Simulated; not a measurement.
# SiSe2, revPBE: a self-consistent calculation at fixed positions

Program: an electronic-structure code (development build), plane waves with its own PAW datasets. The cell is a known structure type with other elements put in, at an estimated volume. It was generated, and needn't be a real material.

## Input

Lengths are in Å, energies in eV and positions fractional. Keys for the starting density, mixing and convergence are left out.

```yaml
crystal:
  lattice:
    - [3.971749, 0.0, 0.0]
    - [-1.985875, 3.439637, 0.0]
    - [0.0, 0.0, 6.226738]
  atoms:
    - { symbol: Si, position: [0.0, 0.0, 0.0] }
    - { symbol: Se, position: [0.33333, 0.66667, 0.265] }
    - { symbol: Se, position: [0.66667, 0.33333, 0.735] }
kpoints:
  mp_grid: { grid: [5, 5, 3], shift: [0.0, 0.0, 0.5] }
magnetization:
  spin_polarized: false
scf:
  occupations: { method: gaussian, width: 0.28 }
  lower_state_search: "off"
hamiltonian:
  pseudopotentials: { kind: paw }
  xc: revpbe
basis:
  ecutwfc: 420
```

## Result

- Free energy: -11584.2646 eV per cell, -3861.4215 eV per atom (its zero depends on the PAW datasets)
- Energy extrapolated to zero smearing: -11584.2398 eV per cell
- Valence electrons: 36
- k-points at the start of the run: 12
- Spin: not polarised

Electrons near each atom are the smooth valence density's integral over a sphere (radii in Å: Si 1.40, Se 1.40). The spheres may overlap, only waves up to 11 Å⁻¹ are summed, and the values aren't ionic charges.

| Atom | Electrons |
|---|---|
| Si 1 | 2.68 |
| Se 2 | 14.71 |
| Se 3 | 14.71 |

Long-wave Fourier components of the smooth valence density, as its integral over the cell times exp(-iG·r), in electrons:

| h k l | d, Å | Re | Im |
|---|---|---|---|
| 0 0 1 | 6.227 | 0.14 | 0.00 |
| 0 1 0 | 3.440 | -10.4 | 0.00 |
| 1 0 0 | 3.440 | -10.4 | 0.00 |
| 1 -1 0 | 3.440 | -10.4 | 0.00 |
| 0 0 2 | 3.113 | -20.7 | 0.00 |
| 0 1 1 | 3.011 | 20.6 | 0.00 |
| 0 1 -1 | 3.011 | -16.8 | 0.00 |
| 1 0 1 | 3.011 | -16.8 | 0.00 |
| 1 0 -1 | 3.011 | 20.6 | 0.00 |
| 1 -1 1 | 3.011 | 20.6 | 0.00 |
| 1 -1 -1 | 3.011 | -16.8 | 0.00 |
| 0 1 2 | 2.308 | 6.08 | 0.00 |
| 0 1 -2 | 2.308 | 11.8 | 0.00 |
| 1 0 2 | 2.308 | 11.8 | 0.00 |

This state isn't known to be the ground state.
